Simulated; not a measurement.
# TiNaS2, PBE0: a self-consistent calculation at fixed positions

Program: an electronic-structure code (development build), plane waves with its own PAW datasets. The cell matches entry 1538532 of the Crystallography Open Database, at 1.022 times its volume per atom.

## Input

Lengths are in Å, energies in eV and positions fractional. Keys for the starting density, mixing and convergence are left out.

```yaml
crystal:
  lattice:
    - [1.747098, 3.02606, 0.0]
    - [-1.747098, 3.02606, 0.0]
    - [-1.747098, 1.008683, 6.909825]
  atoms:
    - { symbol: Ti, position: [0.0, 0.0, 0.0], spin: 1.0 }
    - { symbol: Na, position: [0.5, 0.0, 0.5], spin: 0.0 }
    - { symbol: S, position: [0.274, 0.452, 0.822], spin: 0.0 }
    - { symbol: S, position: [0.726, 0.548, 0.178], spin: 0.0 }
kpoints:
  mp_grid: { grid: [6, 6, 3], shift: [0, 0, 0] }
magnetization:
  spin_polarized: true
scf:
  occupations: { method: fermi_dirac }
hamiltonian:
  pseudopotentials: { kind: paw }
  xc: pbe0
basis:
  ecutwfc: 420
```

## Result

- Free energy: -5796.9049 eV per cell, -1449.2262 eV per atom (its zero depends on the PAW datasets)
- Energy extrapolated to zero smearing: -5796.9049 eV per cell
- Valence electrons: 33
- k-points at the start of the run: 34
- Spin: collinear
- Total spin moment of the cell: about 1.0 μB

Electrons near each atom are the smooth valence density's integral over a sphere (radii in Å: Ti 1.40, Na 1.40, S 1.32). The spheres may overlap, only waves up to 11 Å⁻¹ are summed, and the values aren't ionic charges. The spin moments are the program's own, from other spheres that don't overlap.

| Atom | Electrons | Spin moment, μB |
|---|---|---|
| Ti 1 | 11.32 | 0.72 |
| Na 2 | 8.22 | 0.01 |
| S 3 | 5.61 | -0.01 |
| S 4 | 5.61 | -0.01 |

Long-wave Fourier components of the smooth valence density, as its integral over the cell times exp(-iG·r), in electrons:

| h k l | d, Å | Re | Im |
|---|---|---|---|
| 0 0 1 | 6.910 | 6.98 | 0.00 |
| 0 0 2 | 3.455 | 10.8 | 0.00 |
| 0 1 1 | 2.994 | -0.16 | 0.00 |
| 1 0 0 | 2.994 | -0.16 | 0.00 |
| 1 1 0 | 2.994 | -0.16 | 0.00 |
| 0 1 0 | 2.905 | 8.80 | 0.00 |
| 1 0 -1 | 2.905 | 8.80 | 0.00 |
| 1 1 1 | 2.905 | 8.80 | 0.00 |
| 0 1 2 | 2.613 | 16.1 | 0.00 |
| 1 0 1 | 2.613 | 16.1 | 0.00 |
| 1 1 -1 | 2.613 | 16.1 | 0.00 |
| 0 1 -1 | 2.444 | -2.38 | 0.00 |
| 1 0 -2 | 2.444 | -2.38 | 0.00 |
| 1 1 2 | 2.444 | -2.38 | 0.00 |

This state isn't known to be the ground state. A hybrid can settle in a wrong state on a partly filled d or f shell, so these values are doubtful.
